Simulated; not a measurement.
# DyAl2Si2, PBE: a self-consistent calculation at fixed positions

Program: an electronic-structure code (development build), plane waves with its own PAW datasets. The cell is a crystal's, with a point defect. It was generated, and needn't be a real material.

## Input

Lengths are in Å, energies in eV and positions fractional. Keys for the starting density, mixing and convergence are left out.

```yaml
crystal:
  lattice:
    - [2.090222, 3.687046, -0.152892]
    - [-2.099643, 3.692485, -0.10522]
    - [-0.075154, -0.234929, 6.946942]
  atoms:
    - { symbol: Dy, position: [0.996972, 0.033133, 0.999354] }
    - { symbol: Al, position: [0.375305, 0.299654, 0.638621] }
    - { symbol: Al, position: [0.693864, 0.663048, 0.369639] }
    - { symbol: Si, position: [0.331378, 0.339324, 0.260844] }
    - { symbol: Si, position: [0.702053, 0.637232, 0.716373] }
kpoints:
  mp_grid: { grid: [5, 5, 3], shift: [0.5, 0.5, 0.0] }
magnetization:
  spin_polarized: false
scf:
  occupations: { method: fermi_dirac }
  lower_state_search: "off"
hamiltonian:
  pseudopotentials: { kind: paw }
  xc: pbe
basis:
  ecutwfc: 420
```

## Result

- Free energy: -12950.0998 eV per cell, -2590.0200 eV per atom (its zero depends on the PAW datasets)
- Energy extrapolated to zero smearing: -12949.6901 eV per cell
- Valence electrons: 34
- k-points at the start of the run: 38
- Spin: not polarised

Electrons near each atom are the smooth valence density's integral over a sphere (radii in Å: Dy 1.40, Al 1.40, Si 1.40). The spheres may overlap, only waves up to 11 Å⁻¹ are summed, and the values aren't ionic charges.

| Atom | Electrons |
|---|---|
| Dy 1 | 17.86 |
| Al 2 | 2.15 |
| Al 3 | 2.17 |
| Si 4 | 3.42 |
| Si 5 | 3.51 |

Long-wave Fourier components of the smooth valence density, as its integral over the cell times exp(-iG·r), in electrons:

| h k l | d, Å | Re | Im |
|---|---|---|---|
| 0 0 1 | 6.933 | 14.1 | 0.08 |
| 1 1 0 | 3.683 | 11.2 | -2.57 |
| 0 1 0 | 3.647 | 11.1 | -3.22 |
| 1 0 0 | 3.636 | 11.9 | 0.65 |
| 0 0 2 | 3.467 | 10.7 | -0.32 |
| 1 1 -1 | 3.350 | 12.5 | -2.47 |
| 1 0 -1 | 3.293 | 15.8 | -0.21 |
| 0 1 -1 | 3.248 | 14.9 | -2.91 |
| 0 1 1 | 3.209 | 12.3 | -2.90 |
| 1 1 1 | 3.164 | 14.9 | -2.25 |
| 1 0 1 | 3.151 | 12.0 | 0.08 |
| 1 1 -2 | 2.616 | 11.9 | -2.41 |
| 1 0 -2 | 2.579 | 11.7 | 0.00 |
| 0 1 -2 | 2.531 | 11.5 | -2.33 |

This state isn't known to be the ground state.
